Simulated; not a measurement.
# TaCuN2, r2SCAN: a self-consistent calculation at fixed positions

Program: an electronic-structure code (development build), plane waves with its own PAW datasets. The cell is strained, with displaced atoms. It was generated, and needn't be a real material.

## Input

Lengths are in Å, energies in eV and positions fractional. Keys for the starting density, mixing and convergence are left out.

```yaml
crystal:
  lattice:
    - [3.118614, -0.012262, -0.000992]
    - [-1.569926, 2.78664, 0.004457]
    - [0.00524, -1.845191, 5.831857]
  atoms:
    - { symbol: Ta, position: [0.496248, 0.973249, 0.490078] }
    - { symbol: Cu, position: [0.921027, 0.933401, 0.982439] }
    - { symbol: "N", position: [0.093988, 0.266954, 0.365977] }
    - { symbol: "N", position: [0.894998, 0.790458, 0.661336] }
kpoints:
  mp_grid: { grid: [7, 7, 3], shift: [0.0, 0.5, 0.5] }
magnetization:
  spin_polarized: false
scf:
  occupations: { method: gaussian, width: 0.0117 }
  lower_state_search: "off"
hamiltonian:
  pseudopotentials: { kind: paw }
  xc: r2scan
basis:
  ecutwfc: 500
```

## Result

- Free energy: -17346.4333 eV per cell, -4336.6083 eV per atom (its zero depends on the PAW datasets)
- Energy extrapolated to zero smearing: -17346.4333 eV per cell
- Valence electrons: 42
- k-points at the start of the run: 74
- Spin: not polarised

Electrons near each atom are the smooth valence density's integral over a sphere (radii in Å: Ta 1.40, Cu 1.40, N 1.02). The spheres may overlap, only waves up to 11 Å⁻¹ are summed, and the values aren't ionic charges.

| Atom | Electrons |
|---|---|
| Ta 1 | 12.11 |
| Cu 2 | 18.50 |
| N 3 | 5.32 |
| N 4 | 5.16 |

Long-wave Fourier components of the smooth valence density, as its integral over the cell times exp(-iG·r), in electrons:

| h k l | d, Å | Re | Im |
|---|---|---|---|
| 0 0 1 | 5.835 | 1.47 | 1.80 |
| 0 0 2 | 2.917 | 18.4 | 4.30 |
| 0 1 -1 | 2.745 | 12.4 | 3.12 |
| 1 -1 0 | 2.697 | 12.2 | 2.82 |
| 1 0 0 | 2.679 | 11.7 | 6.60 |
| 0 1 0 | 2.652 | 18.4 | 6.38 |
| 1 -1 1 | 2.604 | 20.1 | 2.24 |
| 1 0 -1 | 2.589 | 17.8 | 4.88 |
| 0 1 -2 | 2.344 | 11.9 | 2.79 |
| 1 -1 -1 | 2.318 | 12.0 | -2.98 |
| 1 0 1 | 2.305 | 9.83 | 7.84 |
| 0 1 1 | 2.180 | 2.47 | 6.33 |
| 1 -1 2 | 2.150 | 3.04 | 3.44 |
| 1 0 -2 | 2.143 | 3.93 | 2.89 |

This state isn't known to be the ground state.
